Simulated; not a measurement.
# Pb8Sm4, r2SCAN: a self-consistent calculation at fixed positions

Program: an electronic-structure code (development build), plane waves with its own PAW datasets. The cell is a known structure type with other elements put in, at an estimated volume. It was generated, and needn't be a real material.

## Input

Lengths are in Å, energies in eV and positions fractional. Keys for the starting density, mixing and convergence are left out.

```yaml
crystal:
  lattice:
    - [6.505887, 0.0, 0.0]
    - [-3.252944, 5.634264, 0.0]
    - [0.0, 0.0, 10.511013]
  atoms:
    - { symbol: Pb, position: [0.833, 0.666, 0.25] }
    - { symbol: Pb, position: [0.167, 0.833, 0.75] }
    - { symbol: Pb, position: [0.334, 0.167, 0.25] }
    - { symbol: Pb, position: [0.167, 0.334, 0.75] }
    - { symbol: Pb, position: [0.833, 0.167, 0.25] }
    - { symbol: Pb, position: [0.666, 0.833, 0.75] }
    - { symbol: Sm, position: [0.3333, 0.6667, 0.063] }
    - { symbol: Sm, position: [0.6666, 0.3333, 0.563] }
    - { symbol: Sm, position: [0.3333, 0.6667, 0.437] }
    - { symbol: Sm, position: [0.6667, 0.3334, 0.937] }
    - { symbol: Pb, position: [0.0, 0.0, 0.0] }
    - { symbol: Pb, position: [0.0, 0.0, 0.5] }
kpoints:
  mp_grid: { grid: [3, 3, 2], shift: [0.0, 0.0, 0.0] }
magnetization:
  spin_polarized: false
scf:
  occupations: { method: fermi_dirac }
  lower_state_search: standard
hamiltonian:
  pseudopotentials: { kind: paw }
  xc: r2scan
basis:
  ecutwfc: 500
```

## Result

- Free energy: -128383.9279 eV per cell, -10698.6607 eV per atom (its zero depends on the PAW datasets)
- Energy extrapolated to zero smearing: -128383.6492 eV per cell
- Valence electrons: 176
- k-points at the start of the run: 8
- Spin: not polarised

Electrons near each atom are the smooth valence density's integral over a sphere (radii in Å: Pb 1.40, Sm 1.40). The spheres may overlap, only waves up to 11 Å⁻¹ are summed, and the values aren't ionic charges.

| Atom | Electrons |
|---|---|
| Pb 1 | 12.08 |
| Pb 2 | 12.08 |
| Pb 3 | 12.08 |
| Pb 4 | 12.08 |
| Pb 5 | 12.08 |
| Pb 6 | 12.08 |
| Sm 7 | 13.63 |
| Sm 8 | 13.63 |
| Sm 9 | 13.63 |
| Sm 10 | 13.63 |
| Pb 11 | 12.06 |
| Pb 12 | 12.06 |

Long-wave Fourier components of the smooth valence density, as its integral over the cell times exp(-iG·r), in electrons:

| h k l | d, Å | Re | Im |
|---|---|---|---|
| 1 -1 0 | 5.634 | 8.43 | -0.01 |
| 0 1 0 | 5.634 | 8.43 | 0.00 |
| 1 0 0 | 5.634 | 8.43 | 0.00 |
| 0 0 2 | 5.255 | -9.46 | 0.00 |
| 1 -1 1 | 4.966 | -2.62 | 0.01 |
| 1 -1 -1 | 4.966 | 2.62 | -0.01 |
| 0 1 1 | 4.966 | -2.62 | 0.00 |
| 0 1 -1 | 4.966 | 2.61 | 0.01 |
| 1 0 1 | 4.966 | 2.62 | 0.00 |
| 1 0 -1 | 4.966 | -2.61 | 0.01 |
| 1 -1 2 | 3.843 | -5.30 | 0.00 |
| 1 -1 -2 | 3.843 | -5.30 | 0.00 |
| 0 1 2 | 3.843 | -5.31 | 0.00 |
| 0 1 -2 | 3.843 | -5.31 | 0.01 |

This state isn't known to be the ground state.
